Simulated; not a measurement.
# Ge6Zr3, a composed functional: a self-consistent calculation at fixed positions

Program: an electronic-structure code (development build), plane waves with its own PAW datasets. The cell is a known structure type with other elements put in, at an estimated volume. It was generated, and needn't be a real material.

## Input

Lengths are in Å, energies in eV and positions fractional. Keys for the starting density, mixing and convergence are left out.

```yaml
crystal:
  lattice:
    - [2.50675, 4.341815, 0.0]
    - [-2.50675, 4.341815, 0.0]
    - [0.0, 0.0, 6.8329]
  atoms:
    - { symbol: Ge, position: [0.164, 0.164, 0.5] }
    - { symbol: Ge, position: [0.836, 0.328, 0.83333] }
    - { symbol: Ge, position: [0.672, 0.164, 0.16667] }
    - { symbol: Ge, position: [0.836, 0.836, 0.5] }
    - { symbol: Ge, position: [0.164, 0.672, 0.83333] }
    - { symbol: Ge, position: [0.328, 0.836, 0.16667] }
    - { symbol: Zr, position: [0.5, 0.5, 0.5] }
    - { symbol: Zr, position: [0.5, 0.0, 0.83333] }
    - { symbol: Zr, position: [0.0, 0.5, 0.16667] }
kpoints:
  mp_grid: { grid: [3, 3, 2], shift: [0, 0, 0] }
magnetization:
  spin_polarized: false
scf:
  occupations: { method: fermi_dirac, width: 0.0591 }
hamiltonian:
  pseudopotentials: { kind: paw }
  xc:
    exchange: pbe
    correlation: pbe
    exx: { coeff: 0.121, omega: 0.279 }
basis:
  ecutwfc: 420
```

## Result

The hybrid ran on the mesh above. Its free energy and density were then corrected to a 4×4×3 mesh, by adding the change that a PBE run showed between the two meshes.

- Free energy: -38331.4311 eV per cell, -4259.0479 eV per atom (its zero depends on the PAW datasets)
- Valence electrons: 120
- k-points at the start of the run: 6
- Spin: not polarised

Electrons near each atom are the smooth valence density's integral over a sphere (radii in Å: Ge 1.40, Zr 1.40). The spheres may overlap, only waves up to 11 Å⁻¹ are summed, and the values aren't ionic charges.

| Atom | Electrons |
|---|---|
| Ge 1 | 13.14 |
| Ge 2 | 13.14 |
| Ge 3 | 13.14 |
| Ge 4 | 13.14 |
| Ge 5 | 13.14 |
| Ge 6 | 13.14 |
| Zr 7 | 10.20 |
| Zr 8 | 10.21 |
| Zr 9 | 10.21 |

Long-wave Fourier components of the smooth valence density, as the integral over the cell of the density times exp(-iG·r), in electrons:

| h k l | d, Å | Re | Im |
|---|---|---|---|
| 1 1 0 | 4.342 | 4.46 | 0.00 |
| 0 1 0 | 4.342 | 4.46 | 0.00 |
| 1 0 0 | 4.342 | 4.46 | 0.00 |
| 0 1 1 | 3.665 | -3.24 | -5.62 |
| 0 1 -1 | 3.665 | -3.24 | 5.62 |
| 1 0 1 | 3.665 | -3.24 | 5.62 |
| 1 0 -1 | 3.665 | -3.24 | -5.62 |
| 1 1 1 | 3.665 | 6.49 | 0.00 |
| 1 1 -1 | 3.665 | 6.49 | 0.00 |
| 0 1 2 | 2.685 | 3.81 | -6.61 |
| 0 1 -2 | 2.685 | 3.81 | 6.61 |
| 1 0 2 | 2.685 | 3.81 | 6.61 |
| 1 0 -2 | 2.685 | 3.81 | -6.61 |
| 1 1 2 | 2.685 | -7.63 | 0.00 |

This state isn't known to be the ground state.
